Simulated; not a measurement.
# LuDy2Si4Al6, a composed functional: a self-consistent calculation at fixed positions

Program: an electronic-structure code (development build), plane waves with its own PAW datasets. The cell is a known structure type with other elements put in, at an estimated volume. It was generated, and needn't be a real material.

## Input

Lengths are in Å, energies in eV and positions fractional. Keys for the starting density, mixing and convergence are left out.

```yaml
crystal:
  lattice:
    - [4.28322527, 0.0, 0.0]
    - [-2.14161314, 3.70938927, 0.0]
    - [-2.14161314, 1.23646309, 17.13522299]
  atoms:
    - { symbol: Lu, position: [0.0, 0.0, 0.0] }
    - { symbol: Dy, position: [0.43427, 0.56573, 0.30291] }
    - { symbol: Dy, position: [0.56573, 0.43427, 0.69709] }
    - { symbol: Si, position: [0.135, 0.865, 0.405] }
    - { symbol: Si, position: [0.865, 0.135, 0.595] }
    - { symbol: Si, position: [0.73423, 0.26577, 0.20259] }
    - { symbol: Si, position: [0.26577, 0.73423, 0.79741] }
    - { symbol: Al, position: [0.68283, 0.31717, 0.04839] }
    - { symbol: Al, position: [0.31717, 0.68283, 0.95161] }
    - { symbol: Al, position: [0.0517, 0.9483, 0.1551] }
    - { symbol: Al, position: [0.9483, 0.0517, 0.8449] }
    - { symbol: Al, position: [0.81459, 0.18541, 0.44367] }
    - { symbol: Al, position: [0.18541, 0.81459, 0.55633] }
kpoints:
  mp_grid: { grid: [5, 5, 1], shift: [0.5, 0.5, 0.0] }
magnetization:
  spin_polarized: false
scf:
  occupations: { method: cold, width: 0.1123 }
  lower_state_search: "off"
hamiltonian:
  pseudopotentials: { kind: paw }
  xc: { exchange: rpw86, correlation: pbe }
basis:
  ecutwfc: 420
```

## Result

- Free energy: -42017.1807 eV per cell, -3232.0908 eV per atom (its zero depends on the PAW datasets)
- Energy extrapolated to zero smearing: -42017.1316 eV per cell
- Valence electrons: 99
- k-points at the start of the run: 9
- Spin: not polarised

Electrons near each atom are the smooth valence density's integral over a sphere (radii in Å: Lu 1.40, Dy 1.40, Si 1.40, Al 1.40). The spheres may overlap, only waves up to 11 Å⁻¹ are summed, and the values aren't ionic charges.

| Atom | Electrons |
|---|---|
| Lu 1 | 23.52 |
| Dy 2 | 17.88 |
| Dy 3 | 17.88 |
| Si 4 | 3.44 |
| Si 5 | 3.44 |
| Si 6 | 3.34 |
| Si 7 | 3.34 |
| Al 8 | 2.34 |
| Al 9 | 2.34 |
| Al 10 | 2.14 |
| Al 11 | 2.14 |
| Al 12 | 2.09 |
| Al 13 | 2.09 |

Long-wave Fourier components of the smooth valence density, as its integral over the cell times exp(-iG·r), in electrons:

| h k l | d, Å | Re | Im |
|---|---|---|---|
| 0 0 1 | 17.135 | 11.0 | 0.00 |
| 0 0 2 | 8.568 | -2.78 | 0.00 |
| 0 0 3 | 5.712 | 44.6 | 0.00 |
| 0 0 4 | 4.284 | 25.6 | 0.00 |
| 0 1 0 | 3.700 | -3.21 | 0.00 |
| 1 0 0 | 3.700 | -3.21 | 0.00 |
| 1 -1 -1 | 3.700 | -3.20 | 0.00 |
| 0 1 1 | 3.671 | 33.6 | 0.00 |
| 1 0 -1 | 3.671 | 33.6 | 0.00 |
| 1 -1 0 | 3.671 | 33.6 | 0.00 |
| 0 1 -1 | 3.564 | 16.6 | 0.00 |
| 1 0 1 | 3.564 | 16.6 | 0.00 |
| 1 -1 -2 | 3.564 | 16.6 | 0.00 |
| 1 0 -2 | 3.489 | 28.8 | 0.00 |

This state isn't known to be the ground state.
